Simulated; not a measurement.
# Li4Te2O6, PBE: a self-consistent calculation at fixed positions

Program: an electronic-structure code (development build), plane waves with its own PAW datasets. The cell is strained, with displaced atoms. It was generated, and needn't be a real material.

## Input

Lengths are in Å, energies in eV and positions fractional. Keys for the starting density, mixing and convergence are left out.

```yaml
crystal:
  lattice:
    - [4.939247, -0.081537, 0.068333]
    - [2.546649, -4.849873, 0.079696]
    - [1.099188, 0.108892, -13.879807]
  atoms:
    - { symbol: Li, position: [0.979455, 0.683497, 0.057684] }
    - { symbol: Li, position: [0.383507, 0.708343, 0.921344] }
    - { symbol: Li, position: [0.078153, 0.311758, 0.933698] }
    - { symbol: Li, position: [0.660959, 0.284755, 0.062619] }
    - { symbol: Te, position: [0.24638, 0.9585, 0.161069] }
    - { symbol: Te, position: [0.732684, 0.006896, 0.839636] }
    - { symbol: O, position: [0.323878, 0.728632, 0.081725] }
    - { symbol: O, position: [0.939976, 0.662442, 0.917633] }
    - { symbol: O, position: [0.637348, 0.315053, 0.91857] }
    - { symbol: O, position: [0.029354, 0.287579, 0.065174] }
    - { symbol: O, position: [0.635553, 0.97581, 0.133296] }
    - { symbol: O, position: [0.366682, 0.971983, 0.845379] }
kpoints:
  mp_grid: { grid: [4, 4, 2], shift: [0.5, 0.5, 0.5] }
magnetization:
  spin_polarized: false
scf:
  occupations: { method: fermi_dirac }
  lower_state_search: "off"
hamiltonian:
  pseudopotentials: { kind: paw }
  xc: pbe
basis:
  ecutwfc: 420
```

## Result

- Free energy: -18184.5708 eV per cell, -1515.3809 eV per atom (its zero depends on the PAW datasets)
- Energy extrapolated to zero smearing: -18184.5708 eV per cell
- Valence electrons: 80
- k-points at the start of the run: 16
- Spin: not polarised

Electrons near each atom are the smooth valence density's integral over a sphere (radii in Å: Li 1.40, Te 1.40, O 0.95). The spheres may overlap, only waves up to 11 Å⁻¹ are summed, and the values aren't ionic charges.

| Atom | Electrons |
|---|---|
| Li 1 | 3.68 |
| Li 2 | 3.71 |
| Li 3 | 4.09 |
| Li 4 | 3.58 |
| Te 5 | 15.36 |
| Te 6 | 14.56 |
| O 7 | 6.10 |
| O 8 | 5.67 |
| O 9 | 5.73 |
| O 10 | 5.65 |
| O 11 | 5.65 |
| O 12 | 5.72 |

Long-wave Fourier components of the smooth valence density, as its integral over the cell times exp(-iG·r), in electrons:

| h k l | d, Å | Re | Im |
|---|---|---|---|
| 0 0 1 | 13.892 | 55.4 | 1.44 |
| 0 0 2 | 6.946 | 5.05 | 0.92 |
| 0 1 0 | 4.807 | 25.2 | 4.05 |
| 0 0 3 | 4.631 | -28.7 | -1.27 |
| 0 1 -1 | 4.568 | 7.15 | 2.84 |
| 0 1 1 | 4.517 | 13.5 | 0.76 |
| 1 1 0 | 4.446 | 0.27 | -2.54 |
| 1 0 0 | 4.326 | -2.27 | -0.04 |
| 1 1 1 | 4.298 | -15.1 | -5.80 |
| 1 0 1 | 4.210 | -16.4 | -1.66 |
| 1 1 -1 | 4.173 | 16.7 | 2.30 |
| 1 0 -1 | 4.055 | 17.1 | 2.50 |
| 0 1 -2 | 3.986 | -21.1 | 0.07 |
| 0 1 2 | 3.919 | -14.2 | -5.50 |

This state isn't known to be the ground state.
